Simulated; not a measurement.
# Na2N2O6, a composed functional: a self-consistent calculation at fixed positions

Program: an electronic-structure code (development build), plane waves with its own PAW datasets. The cell is strained, with displaced atoms. It was generated, and needn't be a real material.

## Input

Lengths are in Å, energies in eV and positions fractional. Keys for the starting density, mixing and convergence are left out.

```yaml
crystal:
  lattice:
    - [2.486256, 4.435507, 0.077844]
    - [-2.617149, 4.511078, 0.077494]
    - [0.044027, -2.88078, 5.732367]
  atoms:
    - { symbol: Na, position: [0.991606, 0.979167, 0.018872] }
    - { symbol: Na, position: [0.4943, 0.49594, 0.505967] }
    - { symbol: "N", position: [0.21401, 0.266808, 0.746804] }
    - { symbol: "N", position: [0.772369, 0.741975, 0.242279] }
    - { symbol: O, position: [0.534857, 0.013832, 0.740574] }
    - { symbol: O, position: [0.24045, 0.488416, 0.77618] }
    - { symbol: O, position: [0.998667, 0.269112, 0.747788] }
    - { symbol: O, position: [0.508113, 0.012398, 0.254136] }
    - { symbol: O, position: [0.718188, 0.525636, 0.245383] }
    - { symbol: O, position: [0.016824, 0.738582, 0.256504] }
kpoints:
  mp_grid: { grid: [4, 4, 3], shift: [0.0, 0.0, 0.5] }
magnetization:
  spin_polarized: false
scf:
  occupations: { method: fermi_dirac }
  lower_state_search: "off"
hamiltonian:
  pseudopotentials: { kind: paw }
  xc: { exchange: pbe, correlation: pbe }
basis:
  ecutwfc: 420
```

## Result

- Free energy: -7137.3812 eV per cell, -713.7381 eV per atom (its zero depends on the PAW datasets)
- Energy extrapolated to zero smearing: -7137.3812 eV per cell
- Valence electrons: 64
- k-points at the start of the run: 26
- Spin: not polarised

Electrons near each atom are the smooth valence density's integral over a sphere (radii in Å: Na 1.40, N 1.02, O 0.95). The spheres may overlap, only waves up to 11 Å⁻¹ are summed, and the values aren't ionic charges.

| Atom | Electrons |
|---|---|
| Na 1 | 8.33 |
| Na 2 | 8.28 |
| N 3 | 7.25 |
| N 4 | 6.43 |
| O 5 | 5.63 |
| O 6 | 6.21 |
| O 7 | 6.38 |
| O 8 | 5.77 |
| O 9 | 5.87 |
| O 10 | 6.09 |

Long-wave Fourier components of the smooth valence density, as its integral over the cell times exp(-iG·r), in electrons:

| h k l | d, Å | Re | Im |
|---|---|---|---|
| 0 0 1 | 5.782 | 0.37 | -0.68 |
| 0 1 0 | 4.363 | -1.43 | 0.45 |
| 1 1 -1 | 4.292 | 0.12 | 3.46 |
| 1 0 0 | 4.261 | 0.40 | 1.03 |
| 1 1 0 | 4.031 | -3.32 | 3.92 |
| 0 1 -1 | 3.959 | -5.22 | 2.76 |
| 1 0 -1 | 3.879 | -0.60 | -0.39 |
| 0 1 1 | 3.145 | 28.4 | -0.31 |
| 1 0 1 | 3.108 | 27.1 | 0.59 |
| 1 1 -2 | 3.059 | 30.1 | 1.57 |
| 0 0 2 | 2.891 | -18.5 | -1.34 |
| 1 1 1 | 2.788 | 0.07 | -0.51 |
| 0 1 -2 | 2.723 | 0.83 | 3.39 |
| 1 0 -2 | 2.695 | -2.58 | -0.23 |

This state isn't known to be the ground state.
